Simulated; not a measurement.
# Pd3LuSiLi2PtGa, a composed functional: a self-consistent calculation at fixed positions

Program: an electronic-structure code (development build), plane waves with its own PAW datasets. The cell is a stack of two films. It was generated, and needn't be a real material.

## Input

Lengths are in Å, energies in eV and positions fractional. Keys for the starting density, mixing and convergence are left out.

```yaml
crystal:
  lattice:
    - [4.28626, -0.014894, 0.010531]
    - [0.014894, -4.262389, -0.009623]
    - [0.018702, 0.017091, 7.567972]
  atoms:
    - { symbol: Pd, position: [0.366093, 0.680431, 0.133003] }
    - { symbol: Pd, position: [0.385071, 0.201974, 0.43619] }
    - { symbol: Pd, position: [0.826044, 0.690234, 0.412145] }
    - { symbol: Lu, position: [0.872402, 0.264501, 0.126884] }
    - { symbol: Si, position: [0.35191, 0.724421, 0.41741] }
    - { symbol: Li, position: [0.682565, 0.277701, 0.706667] }
    - { symbol: Li, position: [0.222007, 0.313531, 0.88405] }
    - { symbol: Pt, position: [0.220425, 0.784062, 0.687065] }
    - { symbol: Ga, position: [0.694274, 0.827399, 0.893553] }
kpoints:
  mp_grid: { grid: [4, 4, 3], shift: [0.0, 0.5, 0.5] }
magnetization:
  spin_polarized: false
scf:
  occupations: { method: fermi_dirac }
  lower_state_search: "off"
hamiltonian:
  pseudopotentials: { kind: paw }
  xc: { exchange: { rpw86: 0.61, slater: 0.39 }, correlation: pbe }
basis:
  ecutwfc: 420
```

## Result

- Free energy: -52659.7506 eV per cell, -5851.0834 eV per atom (its zero depends on the PAW datasets)
- Energy extrapolated to zero smearing: -52659.6833 eV per cell
- Valence electrons: 120
- k-points at the start of the run: 24
- Spin: not polarised

Electrons near each atom are the smooth valence density's integral over a sphere (radii in Å: Pd 1.40, Lu 1.40, Si 1.40, Li 1.40, Pt 1.40, Ga 1.40). The spheres may overlap, only waves up to 11 Å⁻¹ are summed, and the values aren't ionic charges.

| Atom | Electrons |
|---|---|
| Pd 1 | 17.61 |
| Pd 2 | 17.73 |
| Pd 3 | 17.76 |
| Lu 4 | 22.97 |
| Si 5 | 5.96 |
| Li 6 | 3.00 |
| Li 7 | 3.20 |
| Pt 8 | 17.21 |
| Ga 9 | 12.34 |

Long-wave Fourier components of the smooth valence density, as its integral over the cell times exp(-iG·r), in electrons:

| h k l | d, Å | Re | Im |
|---|---|---|---|
| 0 0 1 | 7.568 | -0.64 | -18.7 |
| 1 0 0 | 4.286 | -2.65 | 1.58 |
| 0 1 0 | 4.262 | -2.60 | 13.3 |
| 0 0 2 | 3.784 | 6.26 | -7.68 |
| 1 0 1 | 3.737 | 15.0 | 10.2 |
| 1 0 -1 | 3.722 | -4.71 | 14.6 |
| 0 1 -1 | 3.721 | 13.8 | -15.4 |
| 0 1 1 | 3.707 | -18.1 | 7.00 |
| 1 1 0 | 3.033 | 3.65 | -7.84 |
| 1 -1 0 | 3.012 | -10.2 | 5.40 |
| 1 0 2 | 2.844 | -16.6 | -2.69 |
| 0 1 -2 | 2.836 | 9.11 | -13.6 |
| 1 0 -2 | 2.830 | 7.16 | 16.5 |
| 0 1 2 | 2.823 | -7.96 | 0.04 |

This state isn't known to be the ground state.
